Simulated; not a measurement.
# Cu2K2O4, PBE: a self-consistent calculation at fixed positions

Program: an electronic-structure code (development build), plane waves with its own PAW datasets. The cell is disordered. It was generated, and needn't be a real material.

## Input

Lengths are in Å, energies in eV and positions fractional. Keys for the starting density, mixing and convergence are left out.

```yaml
crystal:
  lattice:
    - [5.524857, 0.166185, -1.530886]
    - [-0.455385, 5.261673, 0.280189]
    - [0.799694, -0.034572, 5.124405]
  atoms:
    - { symbol: Cu, position: [0.961271, 0.885411, 0.337971] }
    - { symbol: Cu, position: [0.731592, 0.62364, 0.931475] }
    - { symbol: K, position: [0.281542, 0.950691, 0.8762] }
    - { symbol: K, position: [0.448435, 0.432666, 0.401907] }
    - { symbol: O, position: [0.158121, 0.441252, 0.940369] }
    - { symbol: O, position: [0.795237, 0.205384, 0.046779] }
    - { symbol: O, position: [0.932776, 0.457112, 0.427835] }
    - { symbol: O, position: [0.569318, 0.942441, 0.338263] }
kpoints:
  mp_grid: { grid: [3, 4, 4], shift: [0.5, 0.5, 0.0] }
magnetization:
  spin_polarized: false
scf:
  occupations: { method: cold, width: 0.071 }
  lower_state_search: "off"
hamiltonian:
  pseudopotentials: { kind: paw }
  xc: pbe
basis:
  ecutwfc: 420
```

## Result

- Free energy: -18582.4979 eV per cell, -2322.8122 eV per atom (its zero depends on the PAW datasets)
- Energy extrapolated to zero smearing: -18582.4980 eV per cell
- Valence electrons: 80
- k-points at the start of the run: 24
- Spin: not polarised

Electrons near each atom are the smooth valence density's integral over a sphere (radii in Å: Cu 1.40, K 1.40, O 0.95). The spheres may overlap, only waves up to 11 Å⁻¹ are summed, and the values aren't ionic charges.

| Atom | Electrons |
|---|---|
| Cu 1 | 17.94 |
| Cu 2 | 17.85 |
| K 3 | 7.87 |
| K 4 | 7.88 |
| O 5 | 5.28 |
| O 6 | 5.21 |
| O 7 | 5.24 |
| O 8 | 5.33 |

Long-wave Fourier components of the smooth valence density, as the integral over the cell of the density times exp(-iG·r), in electrons:

| h k l | d, Å | Re | Im |
|---|---|---|---|
| 1 0 0 | 5.685 | 11.1 | 17.2 |
| 0 1 0 | 5.275 | -2.93 | 15.7 |
| 0 0 1 | 5.150 | 8.30 | -13.3 |
| 1 0 -1 | 4.053 | -9.19 | 16.1 |
| 1 -1 0 | 3.998 | 15.9 | -12.8 |
| 1 1 0 | 3.747 | -3.68 | -1.17 |
| 0 1 1 | 3.732 | -7.17 | -9.57 |
| 0 1 -1 | 3.640 | -10.9 | 13.4 |
| 1 0 1 | 3.618 | 1.51 | -1.52 |
| 1 -1 -1 | 3.321 | -4.11 | 3.49 |
| 1 1 -1 | 3.116 | -27.9 | -8.73 |
| 1 -1 1 | 3.018 | 1.29 | -8.09 |
| 1 1 1 | 2.951 | 9.55 | -27.9 |
| 2 0 0 | 2.842 | -1.67 | 6.28 |

This state isn't known to be the ground state.
